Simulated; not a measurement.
# O9Ag2Sr2Ca3, LDA: a self-consistent calculation at fixed positions

Program: an electronic-structure code (development build), plane waves with its own PAW datasets. The cell is a known structure type with other elements put in, at an estimated volume, with no exact symmetry. It was generated, and needn't be a real material.

## Input

Lengths are in Å, energies in eV and positions fractional. Keys for the starting density, mixing and convergence are left out.

```yaml
crystal:
  lattice:
    - [2.87790703, 4.9811395, 0.02560683]
    - [-2.8686153, 4.97577557, 0.0258552]
    - [-2.87205438, 1.6976953, 7.9319893]
  atoms:
    - { symbol: O, position: [0.146139, 0.071553, 0.310751] }
    - { symbol: O, position: [0.781871, 0.843425, 0.31115] }
    - { symbol: O, position: [0.363296, 0.487594, 0.308464] }
    - { symbol: O, position: [0.206051, 0.955346, 0.681676] }
    - { symbol: O, position: [0.630957, 0.157678, 0.688498] }
    - { symbol: O, position: [0.842359, 0.531627, 0.697479] }
    - { symbol: O, position: [0.24686, 0.758747, 0.996788] }
    - { symbol: O, position: [0.002709, 0.265537, 0.998983] }
    - { symbol: O, position: [0.737947, 0.006526, 0.003516] }
    - { symbol: Ag, position: [0.070554, 0.864774, 0.198505] }
    - { symbol: Ag, position: [0.934897, 0.138401, 0.802326] }
    - { symbol: Sr, position: [0.205386, 0.590895, 0.616378] }
    - { symbol: Sr, position: [0.797559, 0.40575, 0.389999] }
    - { symbol: Ca, position: [0.361757, 0.259325, 0.100044] }
    - { symbol: Ca, position: [0.639154, 0.739675, 0.887653] }
    - { symbol: Ca, position: [0.497873, 0.996638, 0.502935] }
kpoints:
  mp_grid: { grid: [4, 4, 3], shift: [0.5, 0.0, 0.0] }
magnetization:
  spin_polarized: false
scf:
  occupations: { method: fermi_dirac }
  lower_state_search: "off"
hamiltonian:
  pseudopotentials: { kind: paw }
  xc: lda
total_charge: -2
basis:
  ecutwfc: 420
```

## Result

- Free energy: -32102.0551 eV per cell, -2006.3784 eV per atom (its zero depends on the PAW datasets)
- Energy extrapolated to zero smearing: -32101.8457 eV per cell
- Valence electrons: 144
- k-points at the start of the run: 24
- Spin: not polarised

Electrons near each atom are the smooth valence density's integral over a sphere (radii in Å: O 0.95, Ag 1.40, Sr 1.40, Ca 1.40). The spheres may overlap, only waves up to 11 Å⁻¹ are summed, and the values aren't ionic charges.

| Atom | Electrons |
|---|---|
| O 1 | 5.69 |
| O 2 | 5.68 |
| O 3 | 5.72 |
| O 4 | 5.70 |
| O 5 | 5.70 |
| O 6 | 5.73 |
| O 7 | 5.59 |
| O 8 | 5.61 |
| O 9 | 5.60 |
| Ag 10 | 19.07 |
| Ag 11 | 19.05 |
| Sr 12 | 8.27 |
| Sr 13 | 8.30 |
| Ca 14 | 8.75 |
| Ca 15 | 8.74 |
| Ca 16 | 8.81 |

Long-wave Fourier components of the smooth valence density, as its integral over the cell times exp(-iG·r), in electrons:

| h k l | d, Å | Re | Im |
|---|---|---|---|
| 0 0 1 | 7.923 | 7.84 | 0.91 |
| 1 0 0 | 4.880 | 22.3 | -0.47 |
| 0 1 1 | 4.873 | 21.5 | -0.92 |
| 1 1 0 | 4.862 | 19.6 | -1.53 |
| 1 1 1 | 4.609 | 25.2 | -0.51 |
| 1 0 -1 | 4.586 | 27.4 | 0.00 |
| 0 1 0 | 4.579 | 26.2 | -0.65 |
| 0 0 2 | 3.962 | -18.4 | 0.04 |
| 1 0 1 | 3.827 | -5.87 | -0.40 |
| 0 1 2 | 3.824 | -3.88 | -2.42 |
| 1 1 -1 | 3.797 | -6.72 | 1.19 |
| 1 1 2 | 3.456 | -1.34 | 0.23 |
| 1 0 -2 | 3.430 | -1.11 | -1.49 |
| 0 1 -1 | 3.427 | -2.88 | -0.28 |

This state isn't known to be the ground state.
